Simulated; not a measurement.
# Sb4Be4Na4, PBE: a self-consistent calculation at fixed positions

Program: an electronic-structure code (development build), plane waves with its own PAW datasets. The cell is strained, with displaced atoms. It was generated, and needn't be a real material.

## Input

Lengths are in Å, energies in eV and positions fractional. Keys for the starting density, mixing and convergence are left out.

```yaml
crystal:
  lattice:
    - [6.176424, 3.427287, 0.062273]
    - [-2.198619, 3.669447, 0.041194]
    - [0.023704, 0.120665, 9.833925]
  atoms:
    - { symbol: Sb, position: [0.180053, 0.456139, 0.235315] }
    - { symbol: Sb, position: [0.634607, 0.961316, 0.265637] }
    - { symbol: Sb, position: [0.323153, 0.970553, 0.752709] }
    - { symbol: Sb, position: [0.829929, 0.519497, 0.738785] }
    - { symbol: Be, position: [0.163801, 0.430847, 0.755441] }
    - { symbol: Be, position: [0.639216, 0.973754, 0.738153] }
    - { symbol: Be, position: [0.346703, 0.985088, 0.277743] }
    - { symbol: Be, position: [0.830949, 0.515145, 0.244516] }
    - { symbol: Na, position: [0.030032, 0.978495, 0.016415] }
    - { symbol: Na, position: [0.518773, 0.560435, 0.99139] }
    - { symbol: Na, position: [0.049606, 0.983839, 0.4898] }
    - { symbol: Na, position: [0.494933, 0.515548, 0.484831] }
kpoints:
  mp_grid: { grid: [3, 4, 2], shift: [0.0, 0.0, 0.5] }
magnetization:
  spin_polarized: false
scf:
  occupations: { method: fermi_dirac }
  lower_state_search: "off"
hamiltonian:
  pseudopotentials: { kind: paw }
  xc: pbe
basis:
  ecutwfc: 420
```

## Result

- Free energy: -32254.9827 eV per cell, -2687.9152 eV per atom (its zero depends on the PAW datasets)
- Energy extrapolated to zero smearing: -32254.9599 eV per cell
- Valence electrons: 104
- k-points at the start of the run: 12
- Spin: not polarised

Electrons near each atom are the smooth valence density's integral over a sphere (radii in Å: Sb 1.40, Be 1.31, Na 1.40). The spheres may overlap, only waves up to 11 Å⁻¹ are summed, and the values aren't ionic charges.

| Atom | Electrons |
|---|---|
| Sb 1 | 13.25 |
| Sb 2 | 13.38 |
| Sb 3 | 13.35 |
| Sb 4 | 13.22 |
| Be 5 | 1.81 |
| Be 6 | 1.84 |
| Be 7 | 2.16 |
| Be 8 | 1.62 |
| Na 9 | 8.20 |
| Na 10 | 8.20 |
| Na 11 | 8.20 |
| Na 12 | 8.24 |

Long-wave Fourier components of the smooth valence density, as the integral over the cell of the density times exp(-iG·r), in electrons:

| h k l | d, Å | Re | Im |
|---|---|---|---|
| 0 0 1 | 9.831 | -1.18 | -1.66 |
| 1 0 0 | 7.059 | -3.52 | -5.79 |
| 1 0 1 | 5.782 | -0.65 | 1.73 |
| 1 0 -1 | 5.687 | 3.21 | -3.21 |
| 0 0 2 | 4.916 | -22.3 | 0.84 |
| 0 1 0 | 4.275 | 0.58 | 8.31 |
| 1 0 2 | 4.067 | 0.62 | -7.00 |
| 1 0 -2 | 4.001 | 3.24 | 5.09 |
| 0 1 1 | 3.948 | -4.11 | 0.59 |
| 0 1 -1 | 3.893 | 2.20 | 2.62 |
| 1 -1 0 | 3.712 | 9.15 | -0.70 |
| 1 1 0 | 3.603 | 1.23 | -10.8 |
| 2 0 0 | 3.530 | 5.82 | -9.24 |
| 1 -1 -1 | 3.482 | -32.3 | 6.65 |

This state isn't known to be the ground state.
